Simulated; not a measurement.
# PtCoF6, r2SCAN +U: a self-consistent calculation at fixed positions

Program: an electronic-structure code (development build), plane waves with its own PAW datasets. The cell is strained, with displaced atoms. It was generated, and needn't be a real material.

## Input

Lengths are in Å, energies in eV and positions fractional. Keys for the starting density, mixing and convergence are left out.

```yaml
crystal:
  lattice:
    - [4.942105, 0.002555, -0.014414]
    - [-2.46884, 4.211927, -0.001918]
    - [-0.014746, -2.8185, 4.542879]
  atoms:
    - { symbol: Pt, position: [0.005027, 0.012378, 0.001507] }
    - { symbol: Co, position: [0.500315, 0.004525, 0.486344] }
    - { symbol: F, position: [0.256244, 0.902496, 0.777542] }
    - { symbol: F, position: [0.848645, 0.108342, 0.775083] }
    - { symbol: F, position: [0.620897, 0.494887, 0.740765] }
    - { symbol: F, position: [0.781134, 0.143062, 0.248887] }
    - { symbol: F, position: [0.109509, 0.890922, 0.239411] }
    - { symbol: F, position: [0.350901, 0.478222, 0.248109] }
kpoints:
  mp_grid: { grid: [5, 5, 4], shift: [0.5, 0.0, 0.0] }
magnetization:
  spin_polarized: true
scf:
  occupations: { method: fermi_dirac }
hamiltonian:
  pseudopotentials: { kind: paw }
  xc: r2scan
  hubbard:
    projectors: all-electron-ortho-atomic
    sites: [{ species: Co, l: d, u_eff: 6.73 }]
basis:
  ecutwfc: 500
```

## Result

- Free energy: -22521.4419 eV per cell, -2815.1802 eV per atom (its zero depends on the PAW datasets)
- Energy extrapolated to zero smearing: -22521.4419 eV per cell
- Valence electrons: 77
- k-points at the start of the run: 51
- Spin: collinear
- Total spin moment of the cell: about 3.0 μB

Electrons near each atom are the smooth valence density's integral over a sphere (radii in Å: Pt 1.40, Co 1.39, F 0.96). The spheres may overlap, only waves up to 11 Å⁻¹ are summed, and the values aren't ionic charges. The spin moments are the program's own, from other spheres that don't overlap.

| Atom | Electrons | Spin moment, μB |
|---|---|---|
| Pt 1 | 18.88 | 0.02 |
| Co 2 | 16.71 | 2.59 |
| F 3 | 6.85 | 0.02 |
| F 4 | 6.92 | 0.01 |
| F 5 | 6.81 | 0.02 |
| F 6 | 6.86 | 0.02 |
| F 7 | 6.89 | 0.02 |
| F 8 | 6.90 | 0.01 |

Eigenvalues of the Hubbard occupation matrices (spin up; spin down):

- Co 2 3d: 0.99 0.99 1.00 1.00 1.00; 0.03 0.06 0.07 1.00 1.00

Long-wave Fourier components of the smooth valence density, as the integral over the cell of the density times exp(-iG·r), in electrons:

| h k l | d, Å | Re | Im |
|---|---|---|---|
| 0 0 1 | 4.537 | 1.75 | -1.47 |
| 1 -1 0 | 4.070 | 0.88 | 0.14 |
| 1 0 0 | 4.061 | 0.33 | -0.09 |
| 0 1 -1 | 4.030 | 2.66 | -0.10 |
| 1 0 -1 | 3.626 | 32.2 | 1.15 |
| 1 -1 1 | 3.607 | 30.5 | 0.80 |
| 0 1 0 | 3.575 | 31.2 | -3.53 |
| 1 -1 -1 | 2.663 | 15.2 | 0.89 |
| 0 1 -2 | 2.653 | 15.8 | -3.74 |
| 1 0 1 | 2.651 | 17.0 | -2.91 |
| 2 -1 0 | 2.471 | 6.20 | -0.49 |
| 1 1 -1 | 2.443 | 8.58 | -1.76 |
| 1 -2 1 | 2.441 | 5.21 | 2.18 |
| 1 0 -2 | 2.302 | -3.70 | 0.73 |

This state isn't known to be the ground state.
